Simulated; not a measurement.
# Cl2O2Sc2, RPBE: a self-consistent calculation at fixed positions

Program: an electronic-structure code (development build), plane waves with its own PAW datasets. The cell is a known structure type with other elements put in, then strained and with its atoms displaced. It was generated, and needn't be a real material.

## Input

Lengths are in Å, energies in eV and positions fractional. Keys for the starting density, mixing and convergence are left out.

```yaml
crystal:
  lattice:
    - [3.418404, 0.001488, 0.016338]
    - [0.001658, 3.844988, -0.009574]
    - [0.040035, -0.021063, 8.406933]
  atoms:
    - { symbol: Cl, position: [0.255403, 0.289505, 0.160533] }
    - { symbol: Cl, position: [0.742389, 0.712745, 0.832331] }
    - { symbol: O, position: [0.767815, 0.753956, 0.493244] }
    - { symbol: O, position: [0.199628, 0.256237, 0.541688] }
    - { symbol: Sc, position: [0.753781, 0.284096, 0.396224] }
    - { symbol: Sc, position: [0.234108, 0.701447, 0.619773] }
kpoints:
  mp_grid: { grid: [5, 5, 2], shift: [0.5, 0.0, 0.5] }
magnetization:
  spin_polarized: false
scf:
  occupations: { method: fermi_dirac, width: 0.0103 }
  lower_state_search: "off"
hamiltonian:
  pseudopotentials: { kind: paw }
  xc: rpbe
basis:
  ecutwfc: 420
```

## Result

- Free energy: -7596.6740 eV per cell, -1266.1123 eV per atom (its zero depends on the PAW datasets)
- Energy extrapolated to zero smearing: -7596.6740 eV per cell
- Valence electrons: 48
- k-points at the start of the run: 25
- Spin: not polarised

Electrons near each atom are the smooth valence density's integral over a sphere (radii in Å: Cl 1.28, O 0.95, Sc 1.40). The spheres may overlap, only waves up to 11 Å⁻¹ are summed, and the values aren't ionic charges.

| Atom | Electrons |
|---|---|
| Cl 1 | 6.22 |
| Cl 2 | 6.30 |
| O 3 | 5.84 |
| O 4 | 5.86 |
| Sc 5 | 10.00 |
| Sc 6 | 10.49 |

Long-wave Fourier components of the smooth valence density, as its integral over the cell times exp(-iG·r), in electrons:

| h k l | d, Å | Re | Im |
|---|---|---|---|
| 0 0 1 | 8.407 | -19.9 | 2.21 |
| 0 0 2 | 4.203 | 7.73 | -2.74 |
| 0 1 0 | 3.845 | -6.19 | -0.10 |
| 0 1 -1 | 3.503 | 16.3 | 0.81 |
| 0 1 1 | 3.490 | -12.6 | -0.34 |
| 1 0 0 | 3.418 | 2.62 | 0.24 |
| 1 0 1 | 3.177 | 0.43 | -0.25 |
| 1 0 -1 | 3.156 | -5.87 | -1.57 |
| 0 1 -2 | 2.844 | -3.21 | -1.60 |
| 0 1 2 | 2.830 | 3.67 | -0.10 |
| 0 0 3 | 2.802 | -7.86 | 1.22 |
| 1 0 2 | 2.664 | -16.8 | 0.53 |
| 1 0 -2 | 2.640 | 20.2 | 2.67 |
| 1 1 0 | 2.556 | -2.75 | 0.31 |

This state isn't known to be the ground state.
